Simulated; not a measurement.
# Te, a composed functional: a self-consistent calculation at fixed positions

Program: an electronic-structure code (development build), plane waves with its own PAW datasets. The system is an isolated atom, molecule or cluster in a periodic box.

## Input

Lengths are in Å, energies in eV and positions fractional. Keys for the starting density, mixing and convergence are left out.

```yaml
crystal:
  lattice:
    - [9.965328, 0.0, 0.0]
    - [0.0, 11.115858, 0.0]
    - [0.0, 0.0, 10.653165]
  atoms:
    - { symbol: Te, position: [0.843992, 0.428491, 0.757785] }
kpoints:
  mp_grid: { grid: [1, 1, 1], shift: [0.0, 0.0, 0.0] }
magnetization:
  spin_polarized: false
scf:
  occupations: { method: fermi_dirac }
  lower_state_search: "off"
hamiltonian:
  pseudopotentials: { kind: paw }
  xc: { exchange: r2scan, correlation: pbe }
basis:
  ecutwfc: 500
```

## Result

- Free energy: -6991.1416 eV per cell, -6991.1416 eV per atom (its zero depends on the PAW datasets)
- Energy extrapolated to zero smearing: -6990.9507 eV per cell
- Valence electrons: 16
- k-points at the start of the run: 1
- Spin: not polarised

Electrons near each atom are the smooth valence density's integral over a sphere (radii in Å: Te 1.40). The spheres may overlap, only waves up to 11 Å⁻¹ are summed, and the values aren't ionic charges.

| Atom | Electrons |
|---|---|
| Te 1 | 13.80 |

Long-wave Fourier components of the smooth valence density, as its integral over the cell times exp(-iG·r), in electrons:

| h k l | d, Å | Re | Im |
|---|---|---|---|
| 0 1 0 | 11.116 | -13.7 | -6.62 |
| 0 0 1 | 10.653 | 0.74 | 15.2 |
| 1 0 0 | 9.965 | 8.39 | 12.5 |
| 0 1 1 | 7.691 | 5.64 | -13.3 |
| 0 1 -1 | 7.691 | -6.92 | 12.7 |
| 1 1 0 | 7.420 | -2.02 | -14.2 |
| 1 -1 0 | 7.420 | -12.4 | -7.28 |
| 1 0 1 | 7.278 | -11.5 | 8.55 |
| 1 0 -1 | 7.278 | 12.3 | -7.38 |
| 1 1 1 | 6.089 | 13.4 | -2.59 |
| 1 1 -1 | 6.089 | -13.6 | 1.26 |
| 1 -1 1 | 6.089 | 6.35 | -12.1 |
| 1 -1 -1 | 6.089 | -7.50 | 11.5 |
| 0 2 0 | 5.558 | 8.29 | 10.4 |

This state isn't known to be the ground state.
